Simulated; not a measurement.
# InHgSe4Rh2Ni, PBE: a self-consistent calculation at fixed positions

Program: an electronic-structure code (development build), plane waves with its own PAW datasets. The cell is a stack of two films. It was generated, and needn't be a real material.

## Input

Lengths are in Å, energies in eV and positions fractional. Keys for the starting density, mixing and convergence are left out.

```yaml
crystal:
  lattice:
    - [3.578259, 0.005275, -0.007364]
    - [-1.796922, -5.282042, 0.006056]
    - [-0.020502, -0.004474, 9.967559]
  atoms:
    - { symbol: In, position: [0.24781, 0.434395, 0.193151] }
    - { symbol: Hg, position: [0.890057, 0.867162, 0.062846] }
    - { symbol: Se, position: [0.413061, 0.633401, 0.561937] }
    - { symbol: Se, position: [0.242912, 0.142086, 0.504876] }
    - { symbol: Se, position: [0.06763, 0.893465, 0.859477] }
    - { symbol: Se, position: [0.848036, 0.384231, 0.829084] }
    - { symbol: Rh, position: [0.990804, 0.756294, 0.376311] }
    - { symbol: Rh, position: [0.623249, 0.021378, 0.66259] }
    - { symbol: Ni, position: [0.432948, 0.588112, 0.872252] }
kpoints:
  mp_grid: { grid: [5, 4, 2], shift: [0.5, 0.5, 0.0] }
magnetization:
  spin_polarized: false
scf:
  occupations: { method: fermi_dirac }
  lower_state_search: "off"
hamiltonian:
  pseudopotentials: { kind: paw }
  xc: pbe
basis:
  ecutwfc: 420
```

## Result

- Free energy: -59930.3640 eV per cell, -6658.9293 eV per atom (its zero depends on the PAW datasets)
- Energy extrapolated to zero smearing: -59930.2714 eV per cell
- Valence electrons: 149
- k-points at the start of the run: 20
- Spin: not polarised

Electrons near each atom are the smooth valence density's integral over a sphere (radii in Å: In 1.40, Hg 1.40, Se 1.40, Rh 1.40, Ni 1.38). The spheres may overlap, only waves up to 11 Å⁻¹ are summed, and the values aren't ionic charges.

| Atom | Electrons |
|---|---|
| In 1 | 11.28 |
| Hg 2 | 18.93 |
| Se 3 | 15.10 |
| Se 4 | 15.17 |
| Se 5 | 15.66 |
| Se 6 | 15.47 |
| Rh 7 | 16.05 |
| Rh 8 | 16.49 |
| Ni 9 | 18.30 |

Long-wave Fourier components of the smooth valence density, as its integral over the cell times exp(-iG·r), in electrons:

| h k l | d, Å | Re | Im |
|---|---|---|---|
| 0 0 1 | 9.967 | 1.45 | 27.9 |
| 0 1 0 | 5.279 | 2.63 | 28.2 |
| 0 0 2 | 4.984 | 10.3 | 13.5 |
| 0 1 1 | 4.667 | -4.18 | 10.9 |
| 0 1 -1 | 4.664 | -12.5 | 6.55 |
| 0 1 2 | 3.626 | 1.47 | -6.88 |
| 0 1 -2 | 3.622 | 23.6 | 28.2 |
| 1 -1 0 | 3.392 | 22.0 | 4.47 |
| 1 0 0 | 3.386 | 8.76 | -9.50 |
| 0 0 3 | 3.322 | -30.7 | 9.73 |
| 1 -1 -1 | 3.215 | 19.4 | 17.6 |
| 1 0 -1 | 3.209 | 23.0 | 32.4 |
| 1 -1 1 | 3.207 | -0.24 | -13.1 |
| 1 0 1 | 3.202 | 6.40 | -3.48 |

This state isn't known to be the ground state.
